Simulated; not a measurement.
# S8Cr5Bi, r2SCAN: a self-consistent calculation at fixed positions

Program: an electronic-structure code (development build), plane waves with its own PAW datasets. The cell is a known structure type with other elements put in, at an estimated volume. It was generated, and needn't be a real material.

## Input

Lengths are in Å, energies in eV and positions fractional. Keys for the starting density, mixing and convergence are left out.

```yaml
crystal:
  lattice:
    - [0.0, 3.429763, 0.0]
    - [8.921754, -1.714881, 0.0]
    - [2.165239, 0.0, -8.253407]
  atoms:
    - { symbol: S, position: [0.9262, 0.8524, 0.6613] }
    - { symbol: S, position: [0.0738, 0.1476, 0.3387] }
    - { symbol: Cr, position: [0.7954, 0.5908, 0.8336] }
    - { symbol: Cr, position: [0.2046, 0.4092, 0.1664] }
    - { symbol: S, position: [0.6681, 0.3362, 0.007] }
    - { symbol: S, position: [0.3319, 0.6638, 0.993] }
    - { symbol: Cr, position: [0.1571, 0.3142, 0.5181] }
    - { symbol: Cr, position: [0.8429, 0.6858, 0.4819] }
    - { symbol: S, position: [0.585, 0.17, 0.6789] }
    - { symbol: S, position: [0.415, 0.83, 0.3211] }
    - { symbol: S, position: [0.2604, 0.5208, 0.6575] }
    - { symbol: S, position: [0.7396, 0.4792, 0.3425] }
    - { symbol: Cr, position: [0.5, 0.0, 0.5] }
    - { symbol: Bi, position: [0.0, 0.0, 0.0] }
kpoints:
  mp_grid: { grid: [5, 2, 2], shift: [0.5, 0.5, 0.0] }
magnetization:
  spin_polarized: false
scf:
  occupations: { method: fermi_dirac, width: 0.0176 }
  lower_state_search: "off"
hamiltonian:
  pseudopotentials: { kind: paw }
  xc: r2scan
basis:
  ecutwfc: 500
```

## Result

- Free energy: -36574.9974 eV per cell, -2612.4998 eV per atom (its zero depends on the PAW datasets)
- Energy extrapolated to zero smearing: -36574.9885 eV per cell
- Valence electrons: 133
- k-points at the start of the run: 10
- Spin: not polarised

Electrons near each atom are the smooth valence density's integral over a sphere (radii in Å: S 1.32, Cr 1.40, Bi 1.40). The spheres may overlap, only waves up to 11 Å⁻¹ are summed, and the values aren't ionic charges.

| Atom | Electrons |
|---|---|
| S 1 | 5.46 |
| S 2 | 5.46 |
| Cr 3 | 13.46 |
| Cr 4 | 13.46 |
| S 5 | 5.37 |
| S 6 | 5.37 |
| Cr 7 | 13.44 |
| Cr 8 | 13.44 |
| S 9 | 5.38 |
| S 10 | 5.38 |
| S 11 | 5.45 |
| S 12 | 5.45 |
| Cr 13 | 13.53 |
| Bi 14 | 12.53 |

Long-wave Fourier components of the smooth valence density, as its integral over the cell times exp(-iG·r), in electrons:

| h k l | d, Å | Re | Im |
|---|---|---|---|
| 0 1 0 | 8.630 | -10.4 | 0.00 |
| 0 0 1 | 8.253 | -18.0 | 0.00 |
| 0 1 1 | 6.904 | -15.4 | 0.00 |
| 0 1 -1 | 5.327 | 3.37 | 0.00 |
| 0 2 0 | 4.315 | 13.0 | 0.00 |
| 0 2 1 | 4.298 | 31.8 | 0.00 |
| 0 1 2 | 4.156 | 2.43 | 0.00 |
| 0 0 2 | 4.127 | 28.2 | 0.00 |
| 0 2 -1 | 3.478 | -2.44 | 0.00 |
| 0 2 2 | 3.452 | 18.3 | 0.00 |
| 0 1 -2 | 3.402 | 28.5 | 0.00 |
| 1 0 0 | 3.364 | 11.9 | 0.00 |
| 1 -1 0 | 3.364 | 11.9 | 0.00 |
| 1 0 1 | 3.171 | -7.27 | 0.00 |

This state isn't known to be the ground state.
